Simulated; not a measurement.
# Ga4S4, r2SCAN: a self-consistent calculation at fixed positions

Program: an electronic-structure code (development build), plane waves with its own PAW datasets. The cell is strained, with displaced atoms. It was generated, and needn't be a real material.

## Input

Lengths are in Å, energies in eV and positions fractional. Keys for the starting density, mixing and convergence are left out.

```yaml
crystal:
  lattice:
    - [1.791463, 3.158898, -0.127896]
    - [-1.744295, 3.131666, -0.056078]
    - [-0.310513, -0.459239, 15.599511]
  atoms:
    - { symbol: Ga, position: [0.310867, 0.420412, 0.167025] }
    - { symbol: Ga, position: [0.698131, 0.585995, 0.693742] }
    - { symbol: Ga, position: [0.338786, 0.325109, 0.345882] }
    - { symbol: Ga, position: [0.676458, 0.740328, 0.832928] }
    - { symbol: S, position: [0.319531, 0.276169, 0.59035] }
    - { symbol: S, position: [0.636528, 0.775584, 0.092098] }
    - { symbol: S, position: [0.307988, 0.370889, 0.908682] }
    - { symbol: S, position: [0.613004, 0.652182, 0.398608] }
kpoints:
  mp_grid: { grid: [6, 6, 2], shift: [0.0, 0.0, 0.5] }
magnetization:
  spin_polarized: false
scf:
  occupations: { method: fermi_dirac }
  lower_state_search: "off"
hamiltonian:
  pseudopotentials: { kind: paw }
  xc: r2scan
basis:
  ecutwfc: 500
```

## Result

- Free energy: -18787.5485 eV per cell, -2348.4436 eV per atom (its zero depends on the PAW datasets)
- Energy extrapolated to zero smearing: -18787.5462 eV per cell
- Valence electrons: 76
- k-points at the start of the run: 36
- Spin: not polarised

Electrons near each atom are the smooth valence density's integral over a sphere (radii in Å: Ga 1.40, S 1.32). The spheres may overlap, only waves up to 11 Å⁻¹ are summed, and the values aren't ionic charges.

| Atom | Electrons |
|---|---|
| Ga 1 | 12.05 |
| Ga 2 | 11.95 |
| Ga 3 | 12.43 |
| Ga 4 | 12.33 |
| S 5 | 5.12 |
| S 6 | 5.38 |
| S 7 | 5.37 |
| S 8 | 5.64 |

Long-wave Fourier components of the smooth valence density, as the integral over the cell of the density times exp(-iG·r), in electrons:

| h k l | d, Å | Re | Im |
|---|---|---|---|
| 0 0 1 | 15.570 | 1.23 | 1.09 |
| 0 0 2 | 7.785 | -17.6 | 3.52 |
| 0 0 3 | 5.190 | -1.05 | -7.66 |
| 0 0 4 | 3.893 | -26.2 | 2.40 |
| 1 1 0 | 3.141 | -22.3 | 3.20 |
| 1 1 -1 | 3.114 | -24.3 | 7.10 |
| 0 0 5 | 3.114 | -0.72 | 8.21 |
| 1 0 0 | 3.098 | -21.6 | -0.58 |
| 1 0 -1 | 3.075 | 24.5 | -0.31 |
| 0 1 0 | 3.062 | -24.2 | 1.68 |
| 1 1 1 | 3.045 | 20.1 | -1.62 |
| 0 1 1 | 3.008 | -16.3 | 8.24 |
| 1 0 1 | 3.002 | -23.6 | 3.14 |
| 0 1 -1 | 3.001 | 18.7 | 4.23 |

This state isn't known to be the ground state.
